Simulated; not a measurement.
# Yb2Br4Pd, PBE: a self-consistent calculation at fixed positions

Program: an electronic-structure code (development build), plane waves with its own PAW datasets. The cell is a crystal's, with a point defect. It was generated, and needn't be a real material.

## Input

Lengths are in Å, energies in eV and positions fractional. Keys for the starting density, mixing and convergence are left out.

```yaml
crystal:
  lattice:
    - [6.38971, -0.056682, 0.039149]
    - [-0.059247, 6.926299, -0.13563]
    - [0.025804, -0.085527, 4.422887]
  atoms:
    - { symbol: Yb, position: [0.007744, 0.97957, 0.999421] }
    - { symbol: Yb, position: [0.505366, 0.512575, 0.50594] }
    - { symbol: Br, position: [0.253185, 0.347715, 0.999226] }
    - { symbol: Br, position: [0.727393, 0.66298, 0.026455] }
    - { symbol: Br, position: [0.744328, 0.162594, 0.485944] }
    - { symbol: Br, position: [0.223734, 0.837861, 0.519831] }
    - { symbol: Pd, position: [0.536139, 0.10145, 0.015556] }
kpoints:
  mp_grid: { grid: [3, 3, 4], shift: [0.0, 0.5, 0.0] }
magnetization:
  spin_polarized: false
scf:
  occupations: { method: fermi_dirac }
  lower_state_search: "off"
hamiltonian:
  pseudopotentials: { kind: paw }
  xc: pbe
basis:
  ecutwfc: 420
```

## Result

- Free energy: -45704.8727 eV per cell, -6529.2675 eV per atom (its zero depends on the PAW datasets)
- Energy extrapolated to zero smearing: -45704.8421 eV per cell
- Valence electrons: 94
- k-points at the start of the run: 19
- Spin: not polarised

Electrons near each atom are the smooth valence density's integral over a sphere (radii in Å: Yb 1.40, Br 1.40, Pd 1.40). The spheres may overlap, only waves up to 11 Å⁻¹ are summed, and the values aren't ionic charges.

| Atom | Electrons |
|---|---|
| Yb 1 | 22.10 |
| Yb 2 | 22.08 |
| Br 3 | 6.19 |
| Br 4 | 6.18 |
| Br 5 | 6.20 |
| Br 6 | 6.18 |
| Pd 7 | 17.30 |

Long-wave Fourier components of the smooth valence density, as its integral over the cell times exp(-iG·r), in electrons:

| h k l | d, Å | Re | Im |
|---|---|---|---|
| 0 1 0 | 6.922 | 12.9 | -5.12 |
| 1 0 0 | 6.389 | -16.1 | 3.37 |
| 1 -1 0 | 4.735 | 26.5 | -8.65 |
| 1 1 0 | 4.655 | 30.8 | 11.3 |
| 0 0 1 | 4.420 | 14.7 | -1.23 |
| 0 1 -1 | 3.793 | 40.1 | -5.79 |
| 0 1 1 | 3.662 | 37.8 | -8.20 |
| 1 0 1 | 3.655 | 24.0 | 2.33 |
| 1 0 -1 | 3.616 | 20.5 | 0.58 |
| 0 2 0 | 3.461 | 32.5 | -10.4 |
| 1 -1 1 | 3.289 | -0.73 | -6.41 |
| 1 1 -1 | 3.234 | -19.7 | 9.98 |
| 2 0 0 | 3.194 | 32.7 | -10.3 |
| 1 1 1 | 3.177 | -17.4 | 13.9 |

This state isn't known to be the ground state.
